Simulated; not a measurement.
# Lu2K2F2, PBE: a self-consistent calculation at fixed positions

Program: an electronic-structure code (development build), plane waves with its own PAW datasets. The cell is a known structure type with other elements put in, at an estimated volume. It was generated, and needn't be a real material.

## Input

Lengths are in Å, energies in eV and positions fractional. Keys for the starting density, mixing and convergence are left out.

```yaml
crystal:
  lattice:
    - [3.851961, 0.0, 0.0]
    - [0.0, 3.851961, 0.0]
    - [0.0, 0.0, 9.173428]
  atoms:
    - { symbol: Lu, position: [0.75, 0.75, 0.38386] }
    - { symbol: Lu, position: [0.25, 0.25, 0.61614] }
    - { symbol: K, position: [0.25, 0.25, 0.17918] }
    - { symbol: K, position: [0.75, 0.75, 0.82082] }
    - { symbol: F, position: [0.75, 0.25, 0.5] }
    - { symbol: F, position: [0.25, 0.75, 0.5] }
kpoints:
  mp_grid: { grid: [5, 5, 2], shift: [0.5, 0.5, 0.5] }
magnetization:
  spin_polarized: false
scf:
  occupations: { method: fermi_dirac, width: 0.0861 }
  lower_state_search: "off"
hamiltonian:
  pseudopotentials: { kind: paw }
  xc: pbe
basis:
  ecutwfc: 420
```

## Result

- Free energy: -34155.1910 eV per cell, -5692.5318 eV per atom (its zero depends on the PAW datasets)
- Energy extrapolated to zero smearing: -34155.1328 eV per cell
- Valence electrons: 82
- k-points at the start of the run: 6
- Spin: not polarised

Electrons near each atom are the smooth valence density's integral over a sphere (radii in Å: Lu 1.40, K 1.40, F 0.96). The spheres may overlap, only waves up to 11 Å⁻¹ are summed, and the values aren't ionic charges.

| Atom | Electrons |
|---|---|
| Lu 1 | 23.09 |
| Lu 2 | 23.09 |
| K 3 | 7.95 |
| K 4 | 7.95 |
| F 5 | 6.83 |
| F 6 | 6.83 |

Long-wave Fourier components of the smooth valence density, as its integral over the cell times exp(-iG·r), in electrons:

| h k l | d, Å | Re | Im |
|---|---|---|---|
| 0 0 1 | 9.173 | -41.7 | 0.00 |
| 0 0 2 | 4.587 | 8.26 | 0.00 |
| 0 1 1 | 3.552 | 14.7 | 0.00 |
| 0 1 -1 | 3.552 | -14.7 | 0.00 |
| 1 0 1 | 3.552 | 14.7 | 0.00 |
| 1 0 -1 | 3.552 | -14.7 | 0.00 |
| 0 0 3 | 3.058 | -0.95 | 0.00 |
| 0 1 2 | 2.950 | -41.3 | 0.00 |
| 0 1 -2 | 2.950 | 41.3 | 0.00 |
| 1 0 2 | 2.950 | -41.3 | 0.00 |
| 1 0 -2 | 2.950 | 41.3 | 0.00 |
| 1 1 0 | 2.724 | -31.5 | 0.00 |
| 1 -1 0 | 2.724 | 31.5 | 0.00 |
| 1 1 1 | 2.611 | 9.80 | 0.00 |

This state isn't known to be the ground state.
